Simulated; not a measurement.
# Ru2N2, PBEsol: a self-consistent calculation at fixed positions

Program: an electronic-structure code (development build), plane waves with its own PAW datasets. The cell is a known structure type with other elements put in, then strained and with its atoms displaced. It was generated, and needn't be a real material.

## Input

Lengths are in Å, energies in eV and positions fractional. Keys for the starting density, mixing and convergence are left out.

```yaml
crystal:
  lattice:
    - [1.469793, 2.634422, 0.038252]
    - [-1.596879, 2.707795, -0.070452]
    - [0.176823, -0.03024, 4.730321]
  atoms:
    - { symbol: Ru, position: [0.649438, 0.672737, 0.002718] }
    - { symbol: Ru, position: [0.336922, 0.321079, 0.499097] }
    - { symbol: "N", position: [0.667838, 0.664438, 0.380158] }
    - { symbol: "N", position: [0.328859, 0.331941, 0.88926] }
kpoints:
  mp_grid: { grid: [7, 7, 4], shift: [0.0, 0.5, 0.0] }
magnetization:
  spin_polarized: false
scf:
  occupations: { method: fermi_dirac }
  lower_state_search: "off"
hamiltonian:
  pseudopotentials: { kind: paw }
  xc: pbesol
basis:
  ecutwfc: 420
```

## Result

- Free energy: -12387.1023 eV per cell, -3096.7756 eV per atom (its zero depends on the PAW datasets)
- Energy extrapolated to zero smearing: -12387.0741 eV per cell
- Valence electrons: 42
- k-points at the start of the run: 99
- Spin: not polarised

Electrons near each atom are the smooth valence density's integral over a sphere (radii in Å: Ru 1.40, N 1.02). The spheres may overlap, only waves up to 11 Å⁻¹ are summed, and the values aren't ionic charges.

| Atom | Electrons |
|---|---|
| Ru 1 | 16.74 |
| Ru 2 | 16.58 |
| N 3 | 5.55 |
| N 4 | 5.52 |

Long-wave Fourier components of the smooth valence density, as its integral over the cell times exp(-iG·r), in electrons:

| h k l | d, Å | Re | Im |
|---|---|---|---|
| 0 0 1 | 4.721 | 0.15 | -0.47 |
| 0 1 0 | 2.709 | -10.9 | -0.20 |
| 1 1 0 | 2.669 | -11.6 | -0.60 |
| 1 0 0 | 2.601 | -12.1 | -0.43 |
| 0 1 -1 | 2.423 | -3.52 | 10.0 |
| 0 0 2 | 2.361 | 15.5 | 5.09 |
| 1 0 1 | 2.335 | 2.58 | 8.96 |
| 1 1 -1 | 2.333 | 3.74 | -9.43 |
| 1 1 1 | 2.313 | -2.38 | -9.18 |
| 0 1 1 | 2.283 | 2.74 | 9.57 |
| 1 0 -1 | 2.225 | -3.41 | 8.01 |
| 0 1 -2 | 1.844 | -4.97 | 1.40 |
| 1 0 2 | 1.800 | -5.37 | -1.91 |
| 1 1 -2 | 1.777 | -4.69 | 1.46 |

This state isn't known to be the ground state.
